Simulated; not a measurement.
# Al3Y3Si2Ni, PBE: a self-consistent calculation at fixed positions

Program: an electronic-structure code (development build), plane waves with its own PAW datasets. The cell is a known structure type with other elements put in, then strained and with its atoms displaced. It was generated, and needn't be a real material.

## Input

Lengths are in Å, energies in eV and positions fractional. Keys for the starting density, mixing and convergence are left out.

```yaml
crystal:
  lattice:
    - [6.938825, 4.1e-05, -3.4e-05]
    - [4.1e-05, 6.938753, 0.000116]
    - [-2.0e-05, 6.9e-05, 4.150927]
  atoms:
    - { symbol: Al, position: [0.223927, 0.037125, 0.468125] }
    - { symbol: Al, position: [0.775707, 0.775372, 0.481097] }
    - { symbol: Al, position: [0.998311, 0.214345, 0.485373] }
    - { symbol: "Y", position: [0.608941, 0.014103, 0.988435] }
    - { symbol: "Y", position: [0.405954, 0.41323, 0.022544] }
    - { symbol: "Y", position: [0.997636, 0.629575, 0.032808] }
    - { symbol: Si, position: [0.32775, 0.658215, 0.574425] }
    - { symbol: Si, position: [0.672422, 0.356136, 0.490952] }
    - { symbol: Ni, position: [0.023899, 0.006395, 0.02075] }
kpoints:
  mp_grid: { grid: [3, 3, 4], shift: [0.0, 0.0, 0.5] }
magnetization:
  spin_polarized: false
scf:
  occupations: { method: fermi_dirac }
  lower_state_search: "off"
hamiltonian:
  pseudopotentials: { kind: paw }
  xc: pbe
basis:
  ecutwfc: 420
```

## Result

- Free energy: -20268.0947 eV per cell, -2252.0105 eV per atom (its zero depends on the PAW datasets)
- Energy extrapolated to zero smearing: -20267.9957 eV per cell
- Valence electrons: 68
- k-points at the start of the run: 18
- Spin: not polarised

Electrons near each atom are the smooth valence density's integral over a sphere (radii in Å: Al 1.40, Y 1.40, Si 1.40, Ni 1.38). The spheres may overlap, only waves up to 11 Å⁻¹ are summed, and the values aren't ionic charges.

| Atom | Electrons |
|---|---|
| Al 1 | 2.37 |
| Al 2 | 2.09 |
| Al 3 | 2.40 |
| Y 4 | 8.86 |
| Y 5 | 9.06 |
| Y 6 | 9.00 |
| Si 7 | 3.20 |
| Si 8 | 3.24 |
| Ni 9 | 17.67 |

Long-wave Fourier components of the smooth valence density, as its integral over the cell times exp(-iG·r), in electrons:

| h k l | d, Å | Re | Im |
|---|---|---|---|
| 1 0 0 | 6.939 | 11.2 | -1.66 |
| 0 1 0 | 6.939 | 11.2 | 0.15 |
| 1 1 0 | 4.907 | 11.8 | 12.6 |
| 1 -1 0 | 4.906 | 12.5 | -2.84 |
| 0 0 1 | 4.151 | 28.6 | -3.71 |
| 0 1 1 | 3.562 | 11.5 | 0.05 |
| 1 0 -1 | 3.562 | 11.1 | 1.56 |
| 1 0 1 | 3.562 | 10.4 | -4.97 |
| 0 1 -1 | 3.562 | 12.1 | 0.92 |
| 2 0 0 | 3.469 | 20.9 | -4.46 |
| 0 2 0 | 3.469 | 21.0 | -3.36 |
| 1 -1 -1 | 3.169 | 13.0 | 0.54 |
| 1 1 1 | 3.169 | 7.09 | 10.3 |
| 1 1 -1 | 3.169 | 5.81 | 12.4 |

This state isn't known to be the ground state.
